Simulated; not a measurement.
# Tl2Ti2S10P2, r2SCAN: a self-consistent calculation at fixed positions

Program: an electronic-structure code (development build), plane waves with its own PAW datasets. The cell is a crystal's, with a point defect. It was generated, and needn't be a real material.

## Input

Lengths are in Å, energies in eV and positions fractional. Keys for the starting density, mixing and convergence are left out.

```yaml
crystal:
  lattice:
    - [5.950692, 0.03064, 0.069445]
    - [-0.191459, 6.769969, -0.003012]
    - [-1.060484, -2.472005, 8.859753]
  atoms:
    - { symbol: Tl, position: [0.261208, 0.312826, 0.541752] }
    - { symbol: Tl, position: [0.700556, 0.678332, 0.445915] }
    - { symbol: Ti, position: [0.509361, 0.283795, 0.014562] }
    - { symbol: Ti, position: [0.516763, 0.69363, 0.997648] }
    - { symbol: S, position: [0.752627, 0.084522, 0.26741] }
    - { symbol: P, position: [0.274517, 0.874086, 0.745532] }
    - { symbol: S, position: [0.38614, 0.031663, 0.177221] }
    - { symbol: P, position: [0.641107, 0.925943, 0.835005] }
    - { symbol: S, position: [0.342474, 0.551465, 0.155199] }
    - { symbol: S, position: [0.673694, 0.458481, 0.868286] }
    - { symbol: S, position: [0.828474, 0.309689, 0.17672] }
    - { symbol: S, position: [0.165388, 0.691887, 0.819316] }
    - { symbol: S, position: [0.15259, 0.156225, 0.833423] }
    - { symbol: S, position: [0.872418, 0.839092, 0.178156] }
    - { symbol: S, position: [0.771213, 0.179257, 0.494791] }
    - { symbol: S, position: [0.24232, 0.82673, 0.507371] }
kpoints:
  mp_grid: { grid: [3, 3, 2], shift: [0.5, 0.0, 0.0] }
magnetization:
  spin_polarized: false
scf:
  occupations: { method: fermi_dirac }
  lower_state_search: "off"
hamiltonian:
  pseudopotentials: { kind: paw }
  xc: r2scan
basis:
  ecutwfc: 500
```

## Result

- Free energy: -38507.0660 eV per cell, -2406.6916 eV per atom (its zero depends on the PAW datasets)
- Energy extrapolated to zero smearing: -38507.0215 eV per cell
- Valence electrons: 120
- k-points at the start of the run: 10
- Spin: not polarised

Electrons near each atom are the smooth valence density's integral over a sphere (radii in Å: Tl 1.40, Ti 1.40, S 1.32, P 1.39). The spheres may overlap, only waves up to 11 Å⁻¹ are summed, and the values aren't ionic charges.

| Atom | Electrons |
|---|---|
| Tl 1 | 11.15 |
| Tl 2 | 11.16 |
| Ti 3 | 11.19 |
| Ti 4 | 11.42 |
| S 5 | 6.29 |
| P 6 | 6.05 |
| S 7 | 5.28 |
| P 8 | 4.48 |
| S 9 | 5.45 |
| S 10 | 5.59 |
| S 11 | 5.59 |
| S 12 | 5.94 |
| S 13 | 5.45 |
| S 14 | 5.69 |
| S 15 | 5.36 |
| S 16 | 5.34 |

Long-wave Fourier components of the smooth valence density, as its integral over the cell times exp(-iG·r), in electrons:

| h k l | d, Å | Re | Im |
|---|---|---|---|
| 0 0 1 | 8.871 | 9.17 | -4.14 |
| 0 1 0 | 6.523 | -2.70 | 0.90 |
| 0 1 -1 | 6.092 | -1.36 | 1.86 |
| 1 0 0 | 5.910 | -24.2 | 1.59 |
| 1 0 -1 | 5.202 | -33.6 | 0.10 |
| 0 1 1 | 4.690 | -4.12 | -1.06 |
| 1 0 1 | 4.677 | -1.94 | 4.50 |
| 1 -1 0 | 4.500 | 11.3 | 1.57 |
| 0 0 2 | 4.436 | 19.6 | 0.63 |
| 1 1 -1 | 4.306 | 7.05 | 1.70 |
| 1 1 0 | 4.269 | 3.14 | -2.87 |
| 0 1 -2 | 4.233 | -5.14 | -1.83 |
| 1 -1 1 | 4.181 | -0.68 | -3.45 |
| 1 -1 -1 | 3.864 | -7.66 | -3.17 |

This state isn't known to be the ground state.
